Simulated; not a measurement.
# Yb4Tl2, RPBE: a self-consistent calculation at fixed positions

Program: an electronic-structure code (development build), plane waves with its own PAW datasets. The cell is a known structure type with other elements put in, at an estimated volume. It was generated, and needn't be a real material.

## Input

Lengths are in Å, energies in eV and positions fractional. Keys for the starting density, mixing and convergence are left out.

```yaml
crystal:
  lattice:
    - [2.578938, 4.466851, 0.0]
    - [-2.578938, 4.466851, 0.0]
    - [0.0, 0.0, 6.4724]
  atoms:
    - { symbol: Yb, position: [0.0, 0.0, 0.0] }
    - { symbol: Yb, position: [0.0, 0.0, 0.5] }
    - { symbol: Yb, position: [0.3333, 0.3334, 0.75] }
    - { symbol: Yb, position: [0.6666, 0.6667, 0.25] }
    - { symbol: Tl, position: [0.3333, 0.3334, 0.25] }
    - { symbol: Tl, position: [0.6666, 0.6667, 0.75] }
kpoints:
  mp_grid: { grid: [4, 4, 3], shift: [0.0, 0.0, 0.5] }
magnetization:
  spin_polarized: false
scf:
  occupations: { method: fermi_dirac }
  lower_state_search: "off"
hamiltonian:
  pseudopotentials: { kind: paw }
  xc: rpbe
basis:
  ecutwfc: 420
```

## Result

- Free energy: -78147.4037 eV per cell, -13024.5673 eV per atom (its zero depends on the PAW datasets)
- Energy extrapolated to zero smearing: -78147.1746 eV per cell
- Valence electrons: 122
- k-points at the start of the run: 14
- Spin: not polarised

Electrons near each atom are the smooth valence density's integral over a sphere (radii in Å: Yb 1.40, Tl 1.40). The spheres may overlap, only waves up to 11 Å⁻¹ are summed, and the values aren't ionic charges.

| Atom | Electrons |
|---|---|
| Yb 1 | 22.11 |
| Yb 2 | 22.11 |
| Yb 3 | 22.15 |
| Yb 4 | 22.15 |
| Tl 5 | 11.54 |
| Tl 6 | 11.54 |

Long-wave Fourier components of the smooth valence density, as its integral over the cell times exp(-iG·r), in electrons:

| h k l | d, Å | Re | Im |
|---|---|---|---|
| 0 1 0 | 4.467 | 10.1 | 0.01 |
| 1 0 0 | 4.467 | 10.1 | -0.01 |
| 1 1 0 | 4.467 | 10.1 | 0.00 |
| 1 0 1 | 3.676 | 17.0 | 0.01 |
| 1 0 -1 | 3.676 | -17.0 | -0.01 |
| 0 1 1 | 3.676 | 17.0 | -0.01 |
| 0 1 -1 | 3.676 | -17.0 | 0.01 |
| 1 1 1 | 3.676 | -17.0 | 0.00 |
| 1 1 -1 | 3.676 | 17.0 | 0.00 |
| 0 0 2 | 3.236 | -15.1 | 0.00 |
| 0 1 2 | 2.621 | 50.9 | -0.01 |
| 0 1 -2 | 2.621 | 50.9 | -0.01 |
| 1 0 2 | 2.621 | 50.9 | 0.01 |
| 1 0 -2 | 2.621 | 50.9 | 0.01 |

This state isn't known to be the ground state.
